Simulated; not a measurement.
# CeS2Na, a composed functional: a self-consistent calculation at fixed positions

Program: an electronic-structure code (development build), plane waves with its own PAW datasets. The cell is a known structure type with other elements put in, at an estimated volume. It was generated, and needn't be a real material.

## Input

Lengths are in Å, energies in eV and positions fractional. Keys for the starting density, mixing and convergence are left out.

```yaml
crystal:
  lattice:
    - [3.977329, 0.0, 0.0]
    - [-1.988664, 3.444469, 0.0]
    - [-1.988664, 1.148153, 6.692494]
  atoms:
    - { symbol: Ce, position: [0.0, 0.0, 0.0] }
    - { symbol: S, position: [0.25731, 0.74269, 0.77193] }
    - { symbol: S, position: [0.74269, 0.25731, 0.22807] }
    - { symbol: Na, position: [0.5, 0.5, 0.5] }
kpoints:
  mp_grid: { grid: [5, 5, 3], shift: [0.0, 0.0, 0.5] }
magnetization:
  spin_polarized: false
scf:
  occupations: { method: gaussian, width: 0.1055 }
  lower_state_search: "off"
hamiltonian:
  pseudopotentials: { kind: paw }
  xc: { exchange: rpbe, correlation: lda }
basis:
  ecutwfc: 420
```

## Result

- Free energy: -10003.6634 eV per cell, -2500.9158 eV per atom (its zero depends on the PAW datasets)
- Energy extrapolated to zero smearing: -10003.6288 eV per cell
- Valence electrons: 33
- k-points at the start of the run: 24
- Spin: not polarised

Electrons near each atom are the smooth valence density's integral over a sphere (radii in Å: Ce 1.40, S 1.32, Na 1.40). The spheres may overlap, only waves up to 11 Å⁻¹ are summed, and the values aren't ionic charges.

| Atom | Electrons |
|---|---|
| Ce 1 | 9.44 |
| S 2 | 5.52 |
| S 3 | 5.52 |
| Na 4 | 8.25 |

Long-wave Fourier components of the smooth valence density, as its integral over the cell times exp(-iG·r), in electrons:

| h k l | d, Å | Re | Im |
|---|---|---|---|
| 0 0 1 | 6.692 | 2.80 | 0.00 |
| 1 -1 -1 | 3.395 | -1.73 | 0.00 |
| 1 0 0 | 3.395 | -1.73 | 0.00 |
| 0 1 0 | 3.395 | -1.73 | 0.00 |
| 0 0 2 | 3.346 | 6.19 | 0.00 |
| 1 -1 0 | 3.258 | 5.90 | 0.00 |
| 1 0 -1 | 3.258 | 5.90 | 0.00 |
| 0 1 1 | 3.258 | 5.90 | 0.00 |
| 0 1 -1 | 2.840 | 15.6 | 0.00 |
| 1 0 1 | 2.840 | 15.6 | 0.00 |
| 1 -1 -2 | 2.840 | 15.6 | 0.00 |
| 0 1 2 | 2.614 | -3.67 | 0.00 |
| 1 0 -2 | 2.614 | -3.67 | 0.00 |
| 1 -1 1 | 2.614 | -3.67 | 0.00 |

This state isn't known to be the ground state.
